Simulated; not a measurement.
# Pd4In4, PBE: a self-consistent calculation at fixed positions

Program: an electronic-structure code (development build), plane waves with its own PAW datasets. The cell is a known structure type with other elements put in, then strained and with its atoms displaced. It was generated, and needn't be a real material.

## Input

Lengths are in Å, energies in eV and positions fractional. Keys for the starting density, mixing and convergence are left out.

```yaml
crystal:
  lattice:
    - [6.380533, 0.088519, -0.079096]
    - [0.083343, 6.020391, 0.007225]
    - [-0.048084, 0.004665, 3.779387]
  atoms:
    - { symbol: Pd, position: [0.252473, 0.027967, 0.22742] }
    - { symbol: Pd, position: [0.826282, 0.968538, 0.758106] }
    - { symbol: Pd, position: [0.637565, 0.495108, 0.744887] }
    - { symbol: Pd, position: [0.303361, 0.547295, 0.178254] }
    - { symbol: In, position: [0.553528, 0.214428, 0.200488] }
    - { symbol: In, position: [0.402115, 0.802184, 0.792288] }
    - { symbol: In, position: [0.094941, 0.274458, 0.782553] }
    - { symbol: In, position: [0.953817, 0.643869, 0.205909] }
kpoints:
  mp_grid: { grid: [3, 3, 5], shift: [0.5, 0.5, 0.5] }
magnetization:
  spin_polarized: false
scf:
  occupations: { method: fermi_dirac }
  lower_state_search: "off"
hamiltonian:
  pseudopotentials: { kind: paw }
  xc: pbe
basis:
  ecutwfc: 420
```

## Result

- Free energy: -50280.6944 eV per cell, -6285.0868 eV per atom (its zero depends on the PAW datasets)
- Energy extrapolated to zero smearing: -50280.6453 eV per cell
- Valence electrons: 124
- k-points at the start of the run: 23
- Spin: not polarised

Electrons near each atom are the smooth valence density's integral over a sphere (radii in Å: Pd 1.40, In 1.40). The spheres may overlap, only waves up to 11 Å⁻¹ are summed, and the values aren't ionic charges.

| Atom | Electrons |
|---|---|
| Pd 1 | 17.87 |
| Pd 2 | 17.28 |
| Pd 3 | 17.53 |
| Pd 4 | 17.93 |
| In 5 | 11.93 |
| In 6 | 12.18 |
| In 7 | 11.74 |
| In 8 | 11.72 |

Long-wave Fourier components of the smooth valence density, as its integral over the cell times exp(-iG·r), in electrons:

| h k l | d, Å | Re | Im |
|---|---|---|---|
| 1 0 0 | 6.377 | -8.38 | -10.7 |
| 0 1 0 | 6.019 | -2.35 | 2.01 |
| 1 1 0 | 4.439 | 8.92 | -0.52 |
| 1 -1 0 | 4.318 | 8.55 | -2.57 |
| 0 0 1 | 3.779 | 17.6 | 1.75 |
| 1 0 -1 | 3.287 | 27.8 | -8.93 |
| 1 0 1 | 3.215 | -31.1 | -5.75 |
| 0 1 1 | 3.204 | -4.65 | 3.80 |
| 0 1 -1 | 3.196 | -0.93 | -1.55 |
| 2 0 0 | 3.189 | -12.3 | 5.46 |
| 0 2 0 | 3.009 | 21.3 | -9.16 |
| 1 1 -1 | 2.899 | -17.0 | -5.36 |
| 1 -1 -1 | 2.871 | 21.5 | -12.8 |
| 1 1 1 | 2.856 | 18.1 | 12.6 |

This state isn't known to be the ground state.
